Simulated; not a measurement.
# F4Cu2, r2SCAN +U: a self-consistent calculation at fixed positions

Program: an electronic-structure code (development build), plane waves with its own PAW datasets. The cell is a known structure type with other elements put in, at an estimated volume. It was generated, and needn't be a real material.

## Input

Lengths are in Å, energies in eV and positions fractional. Keys for the starting density, mixing and convergence are left out.

```yaml
crystal:
  lattice:
    - [4.79135981, 0.0, 0.0]
    - [0.0, 4.79135981, 0.0]
    - [0.0, 0.0, 3.17754659]
  atoms:
    - { symbol: F, position: [0.30369, 0.30369, 0.0] }
    - { symbol: F, position: [0.19631, 0.80369, 0.5] }
    - { symbol: F, position: [0.69631, 0.69631, 0.0] }
    - { symbol: F, position: [0.80369, 0.19631, 0.5] }
    - { symbol: Cu, position: [0.0, 0.0, 0.0] }
    - { symbol: Cu, position: [0.5, 0.5, 0.5] }
kpoints:
  mp_grid: { grid: [4, 4, 6], shift: [0.0, 0.0, 0.0] }
magnetization:
  spin_polarized: false
scf:
  occupations: { method: tetrahedron }
  lower_state_search: "off"
hamiltonian:
  pseudopotentials: { kind: paw }
  xc: r2scan
  hubbard:
    projectors: all-electron-ortho-atomic
    sites: [{ species: Cu, l: d, u_eff: 4.57 }]
basis:
  ecutwfc: 500
```

## Result

- Free energy: -16497.1903 eV per cell, -2749.5317 eV per atom (its zero depends on the PAW datasets)
- Valence electrons: 66
- k-points at the start of the run: 24
- Spin: not polarised

Electrons near each atom are the smooth valence density's integral over a sphere (radii in Å: F 0.96, Cu 1.40). The spheres may overlap, only waves up to 11 Å⁻¹ are summed, and the values aren't ionic charges.

| Atom | Electrons |
|---|---|
| F 1 | 6.70 |
| F 2 | 6.70 |
| F 3 | 6.70 |
| F 4 | 6.70 |
| Cu 5 | 18.48 |
| Cu 6 | 18.48 |

Eigenvalues of the Hubbard occupation matrices (for one spin):

- Cu 5 3d: 0.75 0.94 0.99 1.00 1.00
- Cu 6 3d: 0.75 0.94 0.99 1.00 1.00

Long-wave Fourier components of the smooth valence density, as its integral over the cell times exp(-iG·r), in electrons:

| h k l | d, Å | Re | Im |
|---|---|---|---|
| 1 1 0 | 3.388 | 32.7 | 0.00 |
| 1 -1 0 | 3.388 | 32.7 | 0.00 |
| 0 1 1 | 2.648 | 20.6 | 0.00 |
| 0 1 -1 | 2.648 | 20.6 | 0.00 |
| 1 0 1 | 2.648 | 20.6 | 0.00 |
| 1 0 -1 | 2.648 | 20.6 | 0.00 |
| 0 2 0 | 2.396 | 11.2 | 0.00 |
| 2 0 0 | 2.396 | 11.2 | 0.00 |
| 1 1 1 | 2.318 | -16.3 | 0.00 |
| 1 1 -1 | 2.318 | -16.3 | 0.00 |
| 1 -1 1 | 2.318 | 16.3 | 0.00 |
| 1 -1 -1 | 2.318 | 16.3 | 0.00 |
| 1 2 0 | 2.143 | 10.1 | 0.00 |
| 1 -2 0 | 2.143 | -10.1 | 0.00 |

This state isn't known to be the ground state.
